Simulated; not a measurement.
# NH3, PBE: a self-consistent calculation at fixed positions

Program: an electronic-structure code (development build), plane waves with its own PAW datasets. The system is an isolated atom, molecule or cluster in a periodic box.

## Input

Lengths are in Å, energies in eV and positions fractional. Keys for the starting density, mixing and convergence are left out.

```yaml
crystal:
  lattice:
    - [13.406083, 0.0, 0.0]
    - [0.0, 13.426713, 0.0]
    - [0.0, 0.0, 12.657406]
  atoms:
    - { symbol: "N", position: [0.505459029, 0.476541338, 0.52782605] }
    - { symbol: H, position: [0.445804909, 0.445119927, 0.509534271] }
    - { symbol: H, position: [0.491144371, 0.554880073, 0.526851719] }
    - { symbol: H, position: [0.554195091, 0.47402863, 0.47217395] }
kpoints:
  mp_grid: { grid: [1, 1, 1], shift: [0.0, 0.0, 0.0] }
magnetization:
  spin_polarized: false
scf:
  occupations: { method: fermi_dirac }
  lower_state_search: "off"
hamiltonian:
  pseudopotentials: { kind: paw }
  xc: pbe
basis:
  ecutwfc: 420
```

## Result

- Free energy: -432.2679 eV per cell, -108.0670 eV per atom (its zero depends on the PAW datasets)
- Energy extrapolated to zero smearing: -432.2679 eV per cell
- Valence electrons: 8
- k-points at the start of the run: 1
- Spin: not polarised

Electrons near each atom are the smooth valence density's integral over a sphere (radii in Å: N 1.02, H 0.66). The spheres may overlap, only waves up to 11 Å⁻¹ are summed, and the values aren't ionic charges.

| Atom | Electrons |
|---|---|
| N 1 | 5.53 |
| H 2 | 1.13 |
| H 3 | 0.88 |
| H 4 | 1.08 |

Long-wave Fourier components of the smooth valence density, as its integral over the cell times exp(-iG·r), in electrons:

| h k l | d, Å | Re | Im |
|---|---|---|---|
| 0 1 0 | 13.427 | -7.66 | -0.93 |
| 1 0 0 | 13.406 | -7.73 | 0.16 |
| 0 0 1 | 12.657 | -7.66 | 1.03 |
| 1 1 0 | 9.487 | 7.42 | 0.73 |
| 1 -1 0 | 9.487 | 7.39 | -1.05 |
| 0 1 1 | 9.210 | 7.45 | -0.09 |
| 0 1 -1 | 9.210 | 7.23 | 1.87 |
| 1 0 1 | 9.203 | 7.41 | -1.15 |
| 1 0 -1 | 9.203 | 7.40 | 0.86 |
| 1 1 1 | 7.591 | -7.21 | 0.26 |
| 1 1 -1 | 7.591 | -6.99 | -1.66 |
| 1 -1 1 | 7.591 | -6.99 | 1.96 |
| 1 -1 -1 | 7.591 | -7.19 | 0.04 |
| 0 2 0 | 6.713 | 6.73 | 1.72 |

This state isn't known to be the ground state.
